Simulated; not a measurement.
# ErPd2Si2, r2SCAN: a self-consistent calculation at fixed positions

Program: an electronic-structure code (development build), plane waves with its own PAW datasets. The cell is a known structure type with other elements put in, then strained and with its atoms displaced. It was generated, and needn't be a real material.

## Input

Lengths are in Å, energies in eV and positions fractional. Keys for the starting density, mixing and convergence are left out.

```yaml
crystal:
  lattice:
    - [-0.000711, 4.183658, -0.011648]
    - [4.233708, -0.000711, 0.01461]
    - [2.099554, 2.104982, -4.920659]
  atoms:
    - { symbol: Er, position: [0.01453, 0.029805, 0.032857] }
    - { symbol: Pd, position: [0.753641, 0.256672, 0.519163] }
    - { symbol: Pd, position: [0.254062, 0.781933, 0.490846] }
    - { symbol: Si, position: [0.33529, 0.372749, 0.287738] }
    - { symbol: Si, position: [0.630066, 0.590873, 0.772316] }
kpoints:
  mp_grid: { grid: [5, 5, 4], shift: [0.5, 0.0, 0.0] }
magnetization:
  spin_polarized: false
scf:
  occupations: { method: fermi_dirac }
  lower_state_search: standard
hamiltonian:
  pseudopotentials: { kind: paw }
  xc: r2scan
basis:
  ecutwfc: 500
```

## Result

- Free energy: -27350.3019 eV per cell, -5470.0604 eV per atom (its zero depends on the PAW datasets)
- Energy extrapolated to zero smearing: -27350.0956 eV per cell
- Valence electrons: 66
- k-points at the start of the run: 51
- Spin: not polarised

Electrons near each atom are the smooth valence density's integral over a sphere (radii in Å: Er 1.40, Pd 1.40, Si 1.40). The spheres may overlap, only waves up to 11 Å⁻¹ are summed, and the values aren't ionic charges.

| Atom | Electrons |
|---|---|
| Er 1 | 19.93 |
| Pd 2 | 17.67 |
| Pd 3 | 17.64 |
| Si 4 | 3.87 |
| Si 5 | 3.56 |

Long-wave Fourier components of the smooth valence density, as the integral over the cell of the density times exp(-iG·r), in electrons:

| h k l | d, Å | Re | Im |
|---|---|---|---|
| 0 0 1 | 4.922 | -12.5 | -2.79 |
| 0 1 0 | 3.899 | 15.7 | -3.75 |
| 0 1 1 | 3.880 | 13.5 | -6.32 |
| 1 0 1 | 3.858 | 10.6 | -4.55 |
| 1 0 0 | 3.843 | 14.3 | -1.78 |
| 1 -1 0 | 2.976 | -6.65 | -0.88 |
| 1 1 1 | 2.975 | -8.02 | -2.53 |
| 0 1 -1 | 2.602 | 10.5 | 0.82 |
| 1 0 2 | 2.589 | 15.8 | -6.84 |
| 0 1 2 | 2.585 | 9.77 | -7.27 |
| 1 0 -1 | 2.575 | 15.7 | 1.80 |
| 1 -1 1 | 2.557 | 32.9 | -0.16 |
| 1 1 0 | 2.547 | 32.1 | -6.48 |
| 1 1 2 | 2.545 | 29.4 | -12.4 |

This state isn't known to be the ground state. Spin polarisation was switched off, and a magnetic state may lie much lower.
